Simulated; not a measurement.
# B3LiCa4N6, PBE: a self-consistent calculation at fixed positions

Program: an electronic-structure code (development build), plane waves with its own PAW datasets. The cell is a slab in vacuum. It was generated, and needn't be a real material.

## Input

Lengths are in Å, energies in eV and positions fractional. Keys for the starting density, mixing and convergence are left out.

```yaml
crystal:
  lattice:
    - [6.247745, 0.0, 0.0]
    - [-2.100453, -5.90148, 0.0]
    - [0.0, 0.0, 18.1401302]
  atoms:
    - { symbol: B, position: [0.676809, 0.178024, 0.54554754] }
    - { symbol: B, position: [0.422697, 0.416401, 0.41270166] }
    - { symbol: B, position: [0.199573, 0.670584, 0.54776173] }
    - { symbol: Li, position: [0.922202, 0.924449, 0.39403082] }
    - { symbol: Ca, position: [0.200033, 0.161092, 0.55362104] }
    - { symbol: Ca, position: [0.429871, 0.917339, 0.4114686] }
    - { symbol: Ca, position: [0.93308, 0.433869, 0.40501566] }
    - { symbol: Ca, position: [0.647567, 0.669611, 0.54331961] }
    - { symbol: "N", position: [0.770051, 0.088131, 0.49313436] }
    - { symbol: "N", position: [0.233212, 0.203729, 0.40232785] }
    - { symbol: "N", position: [0.587433, 0.228981, 0.6005899] }
    - { symbol: "N", position: [0.619685, 0.604498, 0.41655473] }
    - { symbol: "N", position: [0.079337, 0.770669, 0.49896161] }
    - { symbol: "N", position: [0.279515, 0.587841, 0.60596918] }
kpoints:
  mp_grid: { grid: [3, 3, 1], shift: [0.5, 0.5, 0.0] }
magnetization:
  spin_polarized: false
scf:
  occupations: { method: fermi_dirac }
hamiltonian:
  pseudopotentials: { kind: paw }
  xc: pbe
basis:
  ecutwfc: 420
```

## Result

- Free energy: -10252.0403 eV per cell, -732.2886 eV per atom (its zero depends on the PAW datasets)
- Energy extrapolated to zero smearing: -10251.9984 eV per cell
- Valence electrons: 82
- k-points at the start of the run: 5
- Spin: not polarised

Electrons near each atom are the smooth valence density's integral over a sphere (radii in Å: B 1.15, Li 1.40, Ca 1.40, N 1.02). The spheres may overlap, only waves up to 11 Å⁻¹ are summed, and the values aren't ionic charges.

| Atom | Electrons |
|---|---|
| B 1 | 4.87 |
| B 2 | 3.83 |
| B 3 | 4.13 |
| Li 4 | 2.70 |
| Ca 5 | 8.39 |
| Ca 6 | 8.48 |
| Ca 7 | 8.41 |
| Ca 8 | 8.48 |
| N 9 | 5.06 |
| N 10 | 4.87 |
| N 11 | 5.09 |
| N 12 | 5.01 |
| N 13 | 4.94 |
| N 14 | 4.92 |

Long-wave Fourier components of the smooth valence density, as its integral over the cell times exp(-iG·r), in electrons:

| h k l | d, Å | Re | Im |
|---|---|---|---|
| 0 0 1 | 18.140 | -71.6 | -5.71 |
| 0 0 2 | 9.070 | 45.3 | 8.10 |
| 0 0 3 | 6.047 | -14.2 | -5.75 |
| 0 1 0 | 5.902 | -1.27 | -0.94 |
| 1 0 0 | 5.886 | -5.92 | -2.78 |
| 0 1 1 | 5.612 | 0.91 | -0.84 |
| 0 1 -1 | 5.612 | -0.55 | 0.87 |
| 1 0 1 | 5.599 | 6.13 | -1.09 |
| 1 0 -1 | 5.599 | 3.13 | 4.39 |
| 1 -1 0 | 5.112 | 0.94 | -0.61 |
| 0 1 2 | 4.947 | 1.08 | 3.37 |
| 0 1 -2 | 4.947 | 3.85 | 1.14 |
| 1 0 2 | 4.938 | -3.82 | 5.16 |
| 1 0 -2 | 4.938 | 1.18 | -2.90 |

This state isn't known to be the ground state.
